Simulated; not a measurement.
# HfAs, r2SCAN: a self-consistent calculation at fixed positions

Program: an electronic-structure code (development build), plane waves with its own PAW datasets. The cell is a known structure type with other elements put in, at an estimated volume. It was generated, and needn't be a real material.

## Input

Lengths are in Å, energies in eV and positions fractional. Keys for the starting density, mixing and convergence are left out.

```yaml
crystal:
  lattice:
    - [0.0, 2.814298, 2.814298]
    - [2.814298, 0.0, 2.814298]
    - [2.814298, 2.814298, 0.0]
  atoms:
    - { symbol: Hf, position: [0.5, 0.5, 0.5] }
    - { symbol: As, position: [0.0, 0.0, 0.0] }
kpoints:
  mp_grid: { grid: [6, 6, 6], shift: [0.0, 0.0, 0.0] }
magnetization:
  spin_polarized: false
scf:
  occupations: { method: gaussian, width: 0.0864 }
  lower_state_search: "off"
hamiltonian:
  pseudopotentials: { kind: paw }
  xc: r2scan
basis:
  ecutwfc: 500
```

## Result

- Free energy: -20599.5058 eV per cell, -10299.7529 eV per atom (its zero depends on the PAW datasets)
- Energy extrapolated to zero smearing: -20599.5020 eV per cell
- Valence electrons: 41
- k-points at the start of the run: 16
- Spin: not polarised

Electrons near each atom are the smooth valence density's integral over a sphere (radii in Å: Hf 1.40, As 1.40). The spheres may overlap, only waves up to 11 Å⁻¹ are summed, and the values aren't ionic charges.

| Atom | Electrons |
|---|---|
| Hf 1 | 23.76 |
| As 2 | 14.33 |

Long-wave Fourier components of the smooth valence density, as the integral over the cell of the density times exp(-iG·r), in electrons:

| h k l | d, Å | Re | Im |
|---|---|---|---|
| 0 0 1 | 3.250 | -7.54 | 0.00 |
| 0 1 0 | 3.250 | -7.54 | 0.00 |
| 1 0 0 | 3.250 | -7.54 | 0.00 |
| 1 1 1 | 3.250 | -7.54 | 0.00 |
| 0 1 1 | 2.814 | 26.2 | 0.00 |
| 1 0 1 | 2.814 | 26.2 | 0.00 |
| 1 1 0 | 2.814 | 26.2 | 0.00 |
| 0 1 -1 | 1.990 | 19.2 | 0.00 |
| 1 0 -1 | 1.990 | 19.2 | 0.00 |
| 1 1 2 | 1.990 | 19.2 | 0.00 |
| 1 2 1 | 1.990 | 19.2 | 0.00 |
| 1 -1 0 | 1.990 | 19.2 | 0.00 |
| 2 1 1 | 1.990 | 19.2 | 0.00 |
| 0 1 2 | 1.697 | -3.88 | 0.00 |

This state isn't known to be the ground state.
